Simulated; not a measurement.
# O4PrClBi2, PBE: a self-consistent calculation at fixed positions

Program: an electronic-structure code (development build), plane waves with its own PAW datasets. The cell is strained, with displaced atoms. It was generated, and needn't be a real material.

## Input

Lengths are in Å, energies in eV and positions fractional. Keys for the starting density, mixing and convergence are left out.

```yaml
crystal:
  lattice:
    - [3.891222, 0.000449, 0.000942]
    - [0.000449, 3.890418, 0.001186]
    - [0.002164, 0.002725, 8.934439]
  atoms:
    - { symbol: O, position: [0.510611, 0.98551, 0.838702] }
    - { symbol: O, position: [0.005856, 0.497994, 0.850962] }
    - { symbol: O, position: [0.506338, 0.959131, 0.15701] }
    - { symbol: O, position: [0.005499, 0.485219, 0.153925] }
    - { symbol: Pr, position: [0.975583, 0.996496, 0.999638] }
    - { symbol: Cl, position: [0.019288, 0.01255, 0.49988] }
    - { symbol: Bi, position: [0.472791, 0.486377, 0.727569] }
    - { symbol: Bi, position: [0.556249, 0.513409, 0.282633] }
kpoints:
  mp_grid: { grid: [5, 5, 2], shift: [0.0, 0.0, 0.0] }
magnetization:
  spin_polarized: false
scf:
  occupations: { method: fermi_dirac }
  lower_state_search: "off"
hamiltonian:
  pseudopotentials: { kind: paw }
  xc: pbe
basis:
  ecutwfc: 420
```

## Result

- Free energy: -35081.5879 eV per cell, -4385.1985 eV per atom (its zero depends on the PAW datasets)
- Energy extrapolated to zero smearing: -35081.3542 eV per cell
- Valence electrons: 74
- k-points at the start of the run: 26
- Spin: not polarised

Electrons near each atom are the smooth valence density's integral over a sphere (radii in Å: O 0.95, Pr 1.40, Cl 1.28, Bi 1.40). The spheres may overlap, only waves up to 11 Å⁻¹ are summed, and the values aren't ionic charges.

| Atom | Electrons |
|---|---|
| O 1 | 5.73 |
| O 2 | 5.73 |
| O 3 | 5.72 |
| O 4 | 5.72 |
| Pr 5 | 10.57 |
| Cl 6 | 6.18 |
| Bi 7 | 12.81 |
| Bi 8 | 12.81 |

Long-wave Fourier components of the smooth valence density, as the integral over the cell of the density times exp(-iG·r), in electrons:

| h k l | d, Å | Re | Im |
|---|---|---|---|
| 0 0 1 | 8.934 | 13.4 | 0.14 |
| 0 0 2 | 4.467 | -14.3 | 1.30 |
| 1 0 0 | 3.891 | -6.60 | 2.49 |
| 0 1 0 | 3.890 | -7.33 | 0.99 |
| 1 0 1 | 3.568 | 10.6 | 0.57 |
| 0 1 1 | 3.568 | 7.26 | 1.29 |
| 1 0 -1 | 3.567 | 1.65 | 1.91 |
| 0 1 -1 | 3.566 | 3.58 | 0.94 |
| 0 0 3 | 2.978 | -7.77 | -0.69 |
| 1 0 2 | 2.935 | 22.0 | -1.38 |
| 0 1 2 | 2.935 | 22.4 | -1.51 |
| 1 0 -2 | 2.933 | 24.9 | -0.31 |
| 0 1 -2 | 2.933 | 22.5 | 0.44 |
| 1 1 0 | 2.752 | 4.32 | -2.12 |

This state isn't known to be the ground state. Spin polarisation was switched off, and a magnetic state may lie much lower.
